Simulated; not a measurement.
# Rh2Sn4, PBE: a self-consistent calculation at fixed positions

Program: an electronic-structure code (development build), plane waves with its own PAW datasets. The cell is strained, with displaced atoms. It was generated, and needn't be a real material.

## Input

Lengths are in Å, energies in eV and positions fractional. Keys for the starting density, mixing and convergence are left out.

```yaml
crystal:
  lattice:
    - [-3.166989, 3.019023, 2.741208]
    - [3.183616, -3.041722, 2.785795]
    - [3.20373, 3.078463, -2.766944]
  atoms:
    - { symbol: Rh, position: [0.281912, 0.309444, 0.041536] }
    - { symbol: Rh, position: [0.72199, 0.702508, 0.953963] }
    - { symbol: Sn, position: [0.688871, 0.171785, 0.880553] }
    - { symbol: Sn, position: [0.15171, 0.322351, 0.477761] }
    - { symbol: Sn, position: [0.376564, 0.85987, 0.202613] }
    - { symbol: Sn, position: [0.81293, 0.663807, 0.522421] }
kpoints:
  mp_grid: { grid: [5, 4, 4], shift: [0.5, 0.0, 0.5] }
magnetization:
  spin_polarized: false
scf:
  occupations: { method: fermi_dirac }
  lower_state_search: "off"
hamiltonian:
  pseudopotentials: { kind: paw }
  xc: pbe
basis:
  ecutwfc: 420
```

## Result

- Free energy: -36902.8295 eV per cell, -6150.4716 eV per atom (its zero depends on the PAW datasets)
- Energy extrapolated to zero smearing: -36902.7945 eV per cell
- Valence electrons: 90
- k-points at the start of the run: 40
- Spin: not polarised

Electrons near each atom are the smooth valence density's integral over a sphere (radii in Å: Rh 1.40, Sn 1.40). The spheres may overlap, only waves up to 11 Å⁻¹ are summed, and the values aren't ionic charges.

| Atom | Electrons |
|---|---|
| Rh 1 | 16.73 |
| Rh 2 | 16.72 |
| Sn 3 | 12.50 |
| Sn 4 | 12.48 |
| Sn 5 | 12.44 |
| Sn 6 | 12.55 |

Long-wave Fourier components of the smooth valence density, as the integral over the cell of the density times exp(-iG·r), in electrons:

| h k l | d, Å | Re | Im |
|---|---|---|---|
| 0 0 1 | 4.436 | 16.1 | -2.50 |
| 1 -1 0 | 4.384 | 17.2 | 3.67 |
| 0 1 0 | 4.192 | -7.25 | -1.23 |
| 1 0 -1 | 4.167 | 3.44 | -0.41 |
| 0 1 -1 | 4.112 | 2.31 | -0.71 |
| 1 0 0 | 4.078 | -6.21 | 3.45 |
| 1 -1 -1 | 3.193 | 0.59 | -1.91 |
| 1 -1 1 | 3.049 | 6.68 | 3.56 |
| 1 1 -1 | 2.763 | 10.3 | 2.93 |
| 0 1 1 | 2.530 | 7.23 | -4.42 |
| 1 0 -2 | 2.526 | 22.6 | 4.35 |
| 1 -2 0 | 2.518 | -29.9 | -0.84 |
| 2 -1 -1 | 2.499 | -14.5 | -2.11 |
| 0 1 -2 | 2.477 | -17.8 | -6.19 |

This state isn't known to be the ground state.
